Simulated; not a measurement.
# Sc4Sr4O2, HSE06: a self-consistent calculation at fixed positions

Program: an electronic-structure code (development build), plane waves with its own PAW datasets. The cell is a known structure type with other elements put in, at an estimated volume. It was generated, and needn't be a real material.

## Input

Lengths are in Å, energies in eV and positions fractional. Keys for the starting density, mixing and convergence are left out.

```yaml
crystal:
  lattice:
    - [0.0, 0.0, 5.853685]
    - [6.701253, 0.0, 0.0]
    - [3.350626, 5.856126, -2.926843]
  atoms:
    - { symbol: Sc, position: [0.84922, 0.29914, 0.69844] }
    - { symbol: Sc, position: [0.15078, 0.70086, 0.30156] }
    - { symbol: Sc, position: [0.65078, 0.99758, 0.30156] }
    - { symbol: Sc, position: [0.34922, 0.00242, 0.69844] }
    - { symbol: Sr, position: [0.59013, 0.58214, 0.18026] }
    - { symbol: Sr, position: [0.40987, 0.41786, 0.81974] }
    - { symbol: Sr, position: [0.90987, 0.7624, 0.81974] }
    - { symbol: Sr, position: [0.09013, 0.2376, 0.18026] }
    - { symbol: O, position: [0.25, 0.5, 0.0] }
    - { symbol: O, position: [0.75, 0.5, 0.0] }
kpoints:
  mp_grid: { grid: [2, 2, 2], shift: [0, 0, 0] }
magnetization:
  spin_polarized: false
scf:
  occupations: { method: fermi_dirac }
hamiltonian:
  pseudopotentials: { kind: paw }
  xc: hse06
basis:
  ecutwfc: 420
```

## Result

The hybrid ran on the mesh above. Its free energy and density were then corrected to a 4×3×3 mesh, by adding the change that a PBE run showed between the two meshes.

- Free energy: -23859.6118 eV per cell, -2385.9612 eV per atom (its zero depends on the PAW datasets)
- Valence electrons: 96
- k-points at the start of the run: 5
- Spin: not polarised

Electrons near each atom are the smooth valence density's integral over a sphere (radii in Å: Sc 1.40, Sr 1.40, O 0.95). The spheres may overlap, only waves up to 11 Å⁻¹ are summed, and the values aren't ionic charges.

| Atom | Electrons |
|---|---|
| Sc 1 | 9.32 |
| Sc 2 | 9.32 |
| Sc 3 | 9.32 |
| Sc 4 | 9.32 |
| Sr 5 | 8.49 |
| Sr 6 | 8.49 |
| Sr 7 | 8.49 |
| Sr 8 | 8.49 |
| O 9 | 5.86 |
| O 10 | 5.86 |

Long-wave Fourier components of the smooth valence density, as its integral over the cell times exp(-iG·r), in electrons:

| h k l | d, Å | Re | Im |
|---|---|---|---|
| 0 0 1 | 5.856 | 12.6 | 0.00 |
| 0 1 1 | 5.816 | -10.8 | 0.00 |
| 0 1 0 | 5.816 | -10.8 | 0.00 |
| 1 1 1 | 3.522 | 3.52 | 0.00 |
| 1 -1 0 | 3.522 | -3.52 | 0.00 |
| 1 -1 -2 | 3.522 | 3.52 | 0.00 |
| 1 1 -1 | 3.522 | -3.52 | 0.00 |
| 0 1 2 | 3.373 | -23.9 | 0.00 |
| 0 1 -1 | 3.373 | -23.9 | 0.00 |
| 0 2 1 | 3.351 | -9.12 | 0.00 |
| 0 0 2 | 2.928 | -20.9 | 0.00 |
| 2 0 -1 | 2.927 | 32.8 | 0.00 |
| 0 2 2 | 2.908 | 7.11 | 0.00 |
| 0 2 0 | 2.908 | 7.11 | 0.00 |

This state isn't known to be the ground state.
